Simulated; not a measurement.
# NdBi2O4Br, a composed functional: a self-consistent calculation at fixed positions

Program: an electronic-structure code (development build), plane waves with its own PAW datasets. The cell is disordered. It was generated, and needn't be a real material.

## Input

Lengths are in Å, energies in eV and positions fractional. Keys for the starting density, mixing and convergence are left out.

```yaml
crystal:
  lattice:
    - [4.547812, 0.451683, -1.335132]
    - [-0.510641, 6.41446, -0.099273]
    - [0.086662, -0.575093, 5.405545]
  atoms:
    - { symbol: Nd, position: [0.707809, 0.170334, 0.664007] }
    - { symbol: Bi, position: [0.213047, 0.790194, 0.630189] }
    - { symbol: Bi, position: [0.022579, 0.614273, 0.060842] }
    - { symbol: O, position: [0.525304, 0.060975, 0.099097] }
    - { symbol: O, position: [0.462724, 0.389217, 0.221426] }
    - { symbol: O, position: [0.489958, 0.54732, 0.941625] }
    - { symbol: O, position: [0.193009, 0.407798, 0.648576] }
    - { symbol: Br, position: [0.081781, 0.177458, 0.250126] }
kpoints:
  mp_grid: { grid: [4, 3, 4], shift: [0.5, 0.0, 0.5] }
magnetization:
  spin_polarized: false
scf:
  occupations: { method: fermi_dirac }
  lower_state_search: "off"
hamiltonian:
  pseudopotentials: { kind: paw }
  xc: { exchange: { rpw86: 0.67, slater: 0.33 }, correlation: pbe }
basis:
  ecutwfc: 420
```

## Result

- Free energy: -36936.3682 eV per cell, -4617.0460 eV per atom (its zero depends on the PAW datasets)
- Energy extrapolated to zero smearing: -36935.9804 eV per cell
- Valence electrons: 75
- k-points at the start of the run: 24
- Spin: not polarised

Electrons near each atom are the smooth valence density's integral over a sphere (radii in Å: Nd 1.40, Bi 1.40, O 0.95, Br 1.40). The spheres may overlap, only waves up to 11 Å⁻¹ are summed, and the values aren't ionic charges.

| Atom | Electrons |
|---|---|
| Nd 1 | 11.33 |
| Bi 2 | 12.75 |
| Bi 3 | 12.65 |
| O 4 | 5.32 |
| O 5 | 5.33 |
| O 6 | 5.40 |
| O 7 | 5.40 |
| Br 8 | 5.98 |

Long-wave Fourier components of the smooth valence density, as its integral over the cell times exp(-iG·r), in electrons:

| h k l | d, Å | Re | Im |
|---|---|---|---|
| 0 1 0 | 6.387 | -7.54 | -1.68 |
| 0 0 1 | 5.191 | 4.76 | 5.61 |
| 1 0 0 | 4.579 | 1.04 | -10.9 |
| 0 1 -1 | 4.289 | -5.43 | 1.97 |
| 1 0 -1 | 4.021 | -2.63 | 4.21 |
| 0 1 1 | 3.810 | -13.5 | 6.26 |
| 1 -1 0 | 3.741 | -16.0 | -2.33 |
| 1 1 0 | 3.703 | 8.41 | 17.0 |
| 1 1 -1 | 3.539 | -8.76 | -8.20 |
| 1 -1 -1 | 3.281 | 7.80 | 5.72 |
| 0 2 0 | 3.193 | -2.19 | -9.52 |
| 1 0 1 | 3.046 | -1.25 | 4.51 |
| 0 2 -1 | 2.879 | 14.9 | -6.48 |
| 1 -1 1 | 2.837 | -2.79 | -12.9 |

This state isn't known to be the ground state.
